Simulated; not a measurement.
# Sm4Sn10, r2SCAN: a self-consistent calculation at fixed positions

Program: an electronic-structure code (development build), plane waves with its own PAW datasets. The cell is a known structure type with other elements put in, then strained and with its atoms displaced. It was generated, and needn't be a real material.

## Input

Lengths are in Å, energies in eV and positions fractional. Keys for the starting density, mixing and convergence are left out.

```yaml
crystal:
  lattice:
    - [10.417345, 0.025753, -0.169989]
    - [0.025753, 10.712428, -0.037514]
    - [-0.051046, -0.011265, 3.103166]
  atoms:
    - { symbol: Sm, position: [0.331853, 0.827947, 0.477674] }
    - { symbol: Sm, position: [0.186414, 0.328206, 0.496786] }
    - { symbol: Sm, position: [0.685142, 0.163179, 0.513457] }
    - { symbol: Sm, position: [0.808704, 0.688019, 0.477974] }
    - { symbol: Sn, position: [0.288631, 0.569409, 0.045272] }
    - { symbol: Sn, position: [0.439628, 0.29905, 0.025354] }
    - { symbol: Sn, position: [0.71221, 0.430418, 0.989183] }
    - { symbol: Sn, position: [0.580226, 0.714062, 0.025095] }
    - { symbol: Sn, position: [0.78674, 0.926961, 0.963688] }
    - { symbol: Sn, position: [0.932109, 0.199563, 0.967609] }
    - { symbol: Sn, position: [0.209765, 0.075462, 0.060923] }
    - { symbol: Sn, position: [0.053338, 0.796453, 0.008087] }
    - { symbol: Sn, position: [0.494791, 0.989838, 0.994337] }
    - { symbol: Sn, position: [0.98424, 0.500057, 0.026288] }
kpoints:
  mp_grid: { grid: [2, 2, 6], shift: [0.5, 0.5, 0.0] }
magnetization:
  spin_polarized: false
scf:
  occupations: { method: fermi_dirac }
  lower_state_search: standard
hamiltonian:
  pseudopotentials: { kind: paw }
  xc: r2scan
basis:
  ecutwfc: 500
```

## Result

- Free energy: -93402.9461 eV per cell, -6671.6390 eV per atom (its zero depends on the PAW datasets)
- Energy extrapolated to zero smearing: -93402.6789 eV per cell
- Valence electrons: 204
- k-points at the start of the run: 12
- Spin: not polarised

Electrons near each atom are the smooth valence density's integral over a sphere (radii in Å: Sm 1.40, Sn 1.40). The spheres may overlap, only waves up to 11 Å⁻¹ are summed, and the values aren't ionic charges.

| Atom | Electrons |
|---|---|
| Sm 1 | 13.96 |
| Sm 2 | 13.93 |
| Sm 3 | 13.95 |
| Sm 4 | 14.07 |
| Sn 5 | 12.27 |
| Sn 6 | 12.29 |
| Sn 7 | 12.28 |
| Sn 8 | 12.42 |
| Sn 9 | 12.39 |
| Sn 10 | 12.30 |
| Sn 11 | 12.29 |
| Sn 12 | 12.26 |
| Sn 13 | 12.46 |
| Sn 14 | 12.36 |

Long-wave Fourier components of the smooth valence density, as its integral over the cell times exp(-iG·r), in electrons:

| h k l | d, Å | Re | Im |
|---|---|---|---|
| 0 1 0 | 10.712 | 2.67 | 2.14 |
| 1 0 0 | 10.413 | -1.44 | 4.47 |
| 1 1 0 | 7.484 | -15.9 | -0.51 |
| 1 -1 0 | 7.449 | -8.20 | 2.64 |
| 0 2 0 | 5.356 | -16.5 | 3.32 |
| 2 0 0 | 5.207 | -20.5 | 3.47 |
| 1 2 0 | 4.772 | 11.8 | -5.59 |
| 1 -2 0 | 4.754 | -12.0 | 1.11 |
| 2 1 0 | 4.691 | -8.55 | 0.85 |
| 2 -1 0 | 4.674 | 11.7 | -1.15 |
| 2 2 0 | 3.742 | -11.3 | 5.83 |
| 2 -2 0 | 3.725 | -4.64 | -3.49 |
| 0 3 0 | 3.571 | -4.02 | -5.22 |
| 3 0 0 | 3.471 | 3.84 | -0.88 |

This state isn't known to be the ground state.
